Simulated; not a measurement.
# Tm2O2Cl2, a composed functional: a self-consistent calculation at fixed positions

Program: an electronic-structure code (development build), plane waves with its own PAW datasets. The cell is a known structure type with other elements put in, at an estimated volume. It was generated, and needn't be a real material.

## Input

Lengths are in Å, energies in eV and positions fractional. Keys for the starting density, mixing and convergence are left out.

```yaml
crystal:
  lattice:
    - [3.950756, 0.0, 0.0]
    - [0.0, 3.950756, 0.0]
    - [0.0, 0.0, 6.668499]
  atoms:
    - { symbol: Tm, position: [0.0, 0.5, 0.18] }
    - { symbol: Tm, position: [0.5, 0.0, 0.82] }
    - { symbol: O, position: [0.0, 0.0, 0.0] }
    - { symbol: O, position: [0.5, 0.5, 0.0] }
    - { symbol: Cl, position: [0.0, 0.5, 0.64] }
    - { symbol: Cl, position: [0.5, 0.0, 0.36] }
kpoints:
  mp_grid: { grid: [3, 3, 2], shift: [0, 0, 0] }
magnetization:
  spin_polarized: false
scf:
  occupations: { method: gaussian, width: 0.1344 }
hamiltonian:
  pseudopotentials: { kind: paw }
  xc:
    exchange: pbe
    correlation: pbe
    exx: { coeff: 0.124, omega: 0.103 }
basis:
  ecutwfc: 420
```

## Result

The hybrid ran on the mesh above. Its free energy and density were then corrected to a 5×5×3 mesh, by adding the change that a PBE run showed between the two meshes.

- Free energy: -29124.6034 eV per cell, -4854.1006 eV per atom (its zero depends on the PAW datasets)
- Valence electrons: 72
- k-points at the start of the run: 6
- Spin: not polarised

Electrons near each atom are the smooth valence density's integral over a sphere (radii in Å: Tm 1.40, O 0.95, Cl 1.28). The spheres may overlap, only waves up to 11 Å⁻¹ are summed, and the values aren't ionic charges.

| Atom | Electrons |
|---|---|
| Tm 1 | 20.70 |
| Tm 2 | 20.70 |
| O 3 | 5.67 |
| O 4 | 5.67 |
| Cl 5 | 6.28 |
| Cl 6 | 6.28 |

Long-wave Fourier components of the smooth valence density, as its integral over the cell times exp(-iG·r), in electrons:

| h k l | d, Å | Re | Im |
|---|---|---|---|
| 0 0 1 | 6.668 | 21.4 | 0.00 |
| 0 1 1 | 3.399 | 0.00 | 23.8 |
| 0 1 -1 | 3.399 | 0.00 | -23.8 |
| 1 0 1 | 3.399 | 0.00 | -23.8 |
| 1 0 -1 | 3.399 | 0.00 | 23.8 |
| 0 0 2 | 3.334 | -12.8 | 0.00 |
| 1 1 0 | 2.794 | -27.6 | 0.00 |
| 1 -1 0 | 2.794 | -27.6 | 0.00 |
| 1 1 1 | 2.577 | -0.46 | 0.00 |
| 1 1 -1 | 2.577 | -0.46 | 0.00 |
| 1 -1 1 | 2.577 | -0.46 | 0.00 |
| 1 -1 -1 | 2.577 | -0.46 | 0.00 |
| 0 1 2 | 2.548 | 0.00 | 27.1 |
| 0 1 -2 | 2.548 | 0.00 | -27.1 |

This state isn't known to be the ground state.
